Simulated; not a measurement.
# Cd4O6C2, r2SCAN: a self-consistent calculation at fixed positions

Program: an electronic-structure code (development build), plane waves with its own PAW datasets. The cell is a slab in vacuum. It was generated, and needn't be a real material.

## Input

Lengths are in Å, energies in eV and positions fractional. Keys for the starting density, mixing and convergence are left out.

```yaml
crystal:
  lattice:
    - [10.321951, 0.0, 0.0]
    - [0.129036, -6.052307, 0.0]
    - [0.0, 0.0, 17.47512933]
  atoms:
    - { symbol: Cd, position: [0.087832, 0.363794, 0.50531415] }
    - { symbol: Cd, position: [0.582721, 0.931321, 0.49605967] }
    - { symbol: Cd, position: [0.92768, 0.940493, 0.49457567] }
    - { symbol: Cd, position: [0.423519, 0.364411, 0.50281488] }
    - { symbol: O, position: [0.247835, 0.112375, 0.48640556] }
    - { symbol: O, position: [0.752551, 0.207423, 0.51359444] }
    - { symbol: O, position: [0.652565, 0.518619, 0.48773207] }
    - { symbol: O, position: [0.123408, 0.784983, 0.51093332] }
    - { symbol: O, position: [0.363441, 0.789939, 0.51012036] }
    - { symbol: O, position: [0.861996, 0.531879, 0.49409885] }
    - { symbol: C, position: [0.755624, 0.417671, 0.51187016] }
    - { symbol: C, position: [0.250637, 0.886239, 0.50433872] }
kpoints:
  mp_grid: { grid: [2, 3, 1], shift: [0.5, 0.5, 0.0] }
magnetization:
  spin_polarized: false
scf:
  occupations: { method: gaussian, width: 0.0722 }
  lower_state_search: "off"
hamiltonian:
  pseudopotentials: { kind: paw }
  xc: r2scan
efield:
  axis: 3
  dipole_correction: true
  amplitude: -0.14
basis:
  ecutwfc: 500
```

## Result

- Free energy: -36979.2176 eV per cell, -3081.6015 eV per atom (its zero depends on the PAW datasets)
- Energy extrapolated to zero smearing: -36979.2070 eV per cell
- Valence electrons: 124
- k-points at the start of the run: 3
- Spin: not polarised

Electrons near each atom are the smooth valence density's integral over a sphere (radii in Å: Cd 1.40, O 0.95, C 1.06). The spheres may overlap, only waves up to 11 Å⁻¹ are summed, and the values aren't ionic charges.

| Atom | Electrons |
|---|---|
| Cd 1 | 18.52 |
| Cd 2 | 18.49 |
| Cd 3 | 18.52 |
| Cd 4 | 18.49 |
| O 5 | 5.79 |
| O 6 | 5.95 |
| O 7 | 5.92 |
| O 8 | 5.70 |
| O 9 | 5.88 |
| O 10 | 5.83 |
| C 11 | 5.75 |
| C 12 | 4.93 |

Long-wave Fourier components of the smooth valence density, as its integral over the cell times exp(-iG·r), in electrons:

| h k l | d, Å | Re | Im |
|---|---|---|---|
| 0 0 1 | 17.475 | -122 | 0.38 |
| 1 0 0 | 10.320 | 1.00 | -0.18 |
| 1 0 1 | 8.886 | -0.03 | 0.43 |
| 1 0 -1 | 8.886 | -1.93 | -0.06 |
| 0 0 2 | 8.738 | 117 | -0.71 |
| 1 0 2 | 6.668 | -0.92 | -0.66 |
| 1 0 -2 | 6.668 | 2.76 | 0.29 |
| 0 1 0 | 6.052 | 6.28 | -8.88 |
| 0 0 3 | 5.825 | -110 | 0.93 |
| 0 1 1 | 5.719 | -5.55 | 7.65 |
| 0 1 -1 | 5.719 | -6.84 | 9.85 |
| 1 1 0 | 5.270 | -6.46 | 7.83 |
| 1 -1 0 | 5.173 | 8.04 | 7.07 |
| 2 0 0 | 5.160 | 16.2 | -2.07 |

This state isn't known to be the ground state.
